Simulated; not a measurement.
# S2La, PBE: a self-consistent calculation at fixed positions

Program: an electronic-structure code (development build), plane waves with its own PAW datasets. The cell is a crystal's, with a point defect. It was generated, and needn't be a real material.

## Input

Lengths are in Å, energies in eV and positions fractional. Keys for the starting density, mixing and convergence are left out.

```yaml
crystal:
  lattice:
    - [4.266526, 0.098462, 0.053873]
    - [-2.047992, 3.662469, -0.083273]
    - [-2.01251, 1.076514, 6.999336]
  atoms:
    - { symbol: S, position: [0.261034, 0.742647, 0.730451] }
    - { symbol: S, position: [0.793616, 0.260003, 0.313319] }
    - { symbol: La, position: [0.471786, 0.474264, 0.503812] }
kpoints:
  mp_grid: { grid: [5, 5, 3], shift: [0.0, 0.0, 0.0] }
magnetization:
  spin_polarized: false
scf:
  occupations: { method: cold, width: 0.0534 }
  lower_state_search: "off"
hamiltonian:
  pseudopotentials: { kind: paw }
  xc: pbe
basis:
  ecutwfc: 420
```

## Result

- Free energy: -8057.8494 eV per cell, -2685.9498 eV per atom (its zero depends on the PAW datasets)
- Energy extrapolated to zero smearing: -8057.8495 eV per cell
- Valence electrons: 23
- k-points at the start of the run: 38
- Spin: not polarised

Electrons near each atom are the smooth valence density's integral over a sphere (radii in Å: S 1.32, La 1.40). The spheres may overlap, only waves up to 11 Å⁻¹ are summed, and the values aren't ionic charges.

| Atom | Electrons |
|---|---|
| S 1 | 5.16 |
| S 2 | 5.28 |
| La 3 | 8.23 |

Long-wave Fourier components of the smooth valence density, as its integral over the cell times exp(-iG·r), in electrons:

| h k l | d, Å | Re | Im |
|---|---|---|---|
| 0 0 1 | 7.041 | -11.4 | 0.59 |
| 1 0 0 | 3.718 | -4.55 | -1.06 |
| 0 1 0 | 3.671 | -5.63 | -0.92 |
| 1 -1 -1 | 3.548 | -3.55 | -0.30 |
| 1 0 -1 | 3.544 | -1.64 | 1.27 |
| 0 0 2 | 3.520 | -0.32 | 1.31 |
| 1 -1 0 | 3.468 | -1.48 | 1.15 |
| 0 1 1 | 3.464 | -1.22 | 1.60 |
| 0 1 -1 | 3.081 | 9.49 | 1.47 |
| 1 0 1 | 3.080 | 9.06 | -0.93 |
| 1 -1 -2 | 2.935 | 8.32 | 0.74 |
| 1 -1 1 | 2.804 | -2.15 | -0.41 |
| 1 0 -2 | 2.803 | -1.47 | -0.65 |
| 0 1 2 | 2.743 | -0.96 | -1.14 |

This state isn't known to be the ground state.
